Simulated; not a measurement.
# CdRb2Se2O6, PBE: a self-consistent calculation at fixed positions

Program: an electronic-structure code (development build), plane waves with its own PAW datasets. The cell is a slab in vacuum. It was generated, and needn't be a real material.

## Input

Lengths are in Å, energies in eV and positions fractional. Keys for the starting density, mixing and convergence are left out.

```yaml
crystal:
  lattice:
    - [7.64815, 0.0, 0.0]
    - [-2.313498, 5.183241, 0.0]
    - [0.0, 0.0, 21.16304991]
  atoms:
    - { symbol: Cd, position: [0.902685, 0.211566, 0.50391415] }
    - { symbol: Rb, position: [0.357984, 0.922262, 0.45286793] }
    - { symbol: Rb, position: [0.449826, 0.470438, 0.54681929] }
    - { symbol: Se, position: [0.857438, 0.688013, 0.41512887] }
    - { symbol: Se, position: [0.968343, 0.736704, 0.58487113] }
    - { symbol: O, position: [0.737868, 0.849392, 0.44308608] }
    - { symbol: O, position: [0.713425, 0.37373, 0.43962034] }
    - { symbol: O, position: [0.618694, 0.045685, 0.56540464] }
    - { symbol: O, position: [0.097239, 0.587148, 0.5626703] }
    - { symbol: O, position: [0.199843, 0.337396, 0.4362032] }
    - { symbol: O, position: [0.085613, 0.046309, 0.55777467] }
kpoints:
  mp_grid: { grid: [3, 4, 1], shift: [0.5, 0.5, 0.0] }
magnetization:
  spin_polarized: false
scf:
  occupations: { method: fermi_dirac }
hamiltonian:
  pseudopotentials: { kind: paw }
  xc: pbe
basis:
  ecutwfc: 420
```

## Result

- Free energy: -29123.4452 eV per cell, -2647.5859 eV per atom (its zero depends on the PAW datasets)
- Energy extrapolated to zero smearing: -29123.2271 eV per cell
- Valence electrons: 106
- k-points at the start of the run: 6
- Spin: not polarised

Electrons near each atom are the smooth valence density's integral over a sphere (radii in Å: Cd 1.40, Rb 1.40, Se 1.40, O 0.95). The spheres may overlap, only waves up to 11 Å⁻¹ are summed, and the values aren't ionic charges.

| Atom | Electrons |
|---|---|
| Cd 1 | 18.57 |
| Rb 2 | 7.46 |
| Rb 3 | 7.46 |
| Se 4 | 16.07 |
| Se 5 | 16.33 |
| O 6 | 5.73 |
| O 7 | 5.61 |
| O 8 | 5.35 |
| O 9 | 5.77 |
| O 10 | 5.33 |
| O 11 | 5.67 |

Long-wave Fourier components of the smooth valence density, as its integral over the cell times exp(-iG·r), in electrons:

| h k l | d, Å | Re | Im |
|---|---|---|---|
| 0 0 1 | 21.163 | -97.2 | 0.63 |
| 0 0 2 | 10.582 | 73.3 | -1.16 |
| 0 0 3 | 7.054 | -41.0 | 1.50 |
| 1 0 0 | 6.984 | 31.7 | 20.0 |
| 1 0 1 | 6.632 | -22.9 | -14.1 |
| 1 0 -1 | 6.632 | -34.0 | -22.0 |
| 1 0 2 | 5.829 | 10.4 | 5.95 |
| 1 0 -2 | 5.829 | 29.5 | 20.0 |
| 1 -1 0 | 5.330 | 2.13 | -6.36 |
| 0 0 4 | 5.291 | 8.70 | -1.66 |
| 0 1 0 | 5.183 | -0.40 | 6.54 |
| 1 -1 1 | 5.168 | -1.16 | -0.02 |
| 1 -1 -1 | 5.168 | -1.09 | 6.28 |
| 0 1 1 | 5.034 | -0.90 | -0.89 |

This state isn't known to be the ground state.
